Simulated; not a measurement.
# In8Pt2Yb2, PBE: a self-consistent calculation at fixed positions

Program: an electronic-structure code (development build), plane waves with its own PAW datasets. The cell is a crystal's, with a point defect. It was generated, and needn't be a real material.

## Input

Lengths are in Å, energies in eV and positions fractional. Keys for the starting density, mixing and convergence are left out.

```yaml
crystal:
  lattice:
    - [4.565845, -0.011721, -0.001169]
    - [2.304742, -8.552537, 0.026224]
    - [0.001977, 0.02435, -7.75937]
  atoms:
    - { symbol: In, position: [0.512869, 0.999672, 0.98959] }
    - { symbol: In, position: [0.495109, 0.013277, 0.55409] }
    - { symbol: Pt, position: [0.751327, 0.484538, 0.761167] }
    - { symbol: Pt, position: [0.172838, 0.561609, 0.258785] }
    - { symbol: In, position: [0.29465, 0.353848, 0.954179] }
    - { symbol: In, position: [0.693435, 0.655758, 0.425624] }
    - { symbol: In, position: [0.697448, 0.645713, 0.039128] }
    - { symbol: In, position: [0.276608, 0.364189, 0.552584] }
    - { symbol: In, position: [0.145722, 0.703359, 0.72585] }
    - { symbol: Yb, position: [0.82778, 0.270219, 0.239098] }
    - { symbol: Yb, position: [0.934182, 0.099138, 0.767463] }
    - { symbol: In, position: [0.073107, 0.862398, 0.256842] }
kpoints:
  mp_grid: { grid: [4, 2, 3], shift: [0.5, 0.0, 0.5] }
magnetization:
  spin_polarized: false
scf:
  occupations: { method: fermi_dirac }
  lower_state_search: "off"
hamiltonian:
  pseudopotentials: { kind: paw }
  xc: pbe
basis:
  ecutwfc: 420
```

## Result

- Free energy: -97421.9306 eV per cell, -8118.4942 eV per atom (its zero depends on the PAW datasets)
- Energy extrapolated to zero smearing: -97421.7794 eV per cell
- Valence electrons: 188
- k-points at the start of the run: 12
- Spin: not polarised

Electrons near each atom are the smooth valence density's integral over a sphere (radii in Å: In 1.40, Pt 1.40, Yb 1.40). The spheres may overlap, only waves up to 11 Å⁻¹ are summed, and the values aren't ionic charges.

| Atom | Electrons |
|---|---|
| In 1 | 11.49 |
| In 2 | 11.48 |
| Pt 3 | 16.95 |
| Pt 4 | 17.09 |
| In 5 | 11.48 |
| In 6 | 11.56 |
| In 7 | 11.55 |
| In 8 | 11.46 |
| In 9 | 11.36 |
| Yb 10 | 21.93 |
| Yb 11 | 22.10 |
| In 12 | 11.45 |

Long-wave Fourier components of the smooth valence density, as its integral over the cell times exp(-iG·r), in electrons:

| h k l | d, Å | Re | Im |
|---|---|---|---|
| 0 1 0 | 8.546 | -17.8 | -10.3 |
| 0 0 1 | 7.759 | 3.65 | 3.54 |
| 0 1 -1 | 5.763 | -6.74 | -17.5 |
| 0 1 1 | 5.727 | 9.98 | 8.48 |
| 1 1 0 | 4.417 | 6.92 | -2.90 |
| 1 0 0 | 4.405 | 18.0 | 14.5 |
| 0 2 0 | 4.273 | 10.8 | -17.2 |
| 0 0 2 | 3.880 | -36.2 | 0.73 |
| 1 1 -1 | 3.840 | -4.23 | -3.06 |
| 1 1 1 | 3.837 | 7.55 | -5.36 |
| 1 0 1 | 3.835 | -1.99 | 3.42 |
| 1 0 -1 | 3.828 | 0.87 | 9.79 |
| 0 2 -1 | 3.753 | -12.2 | -25.7 |
| 0 2 1 | 3.733 | 14.7 | 25.3 |

This state isn't known to be the ground state.
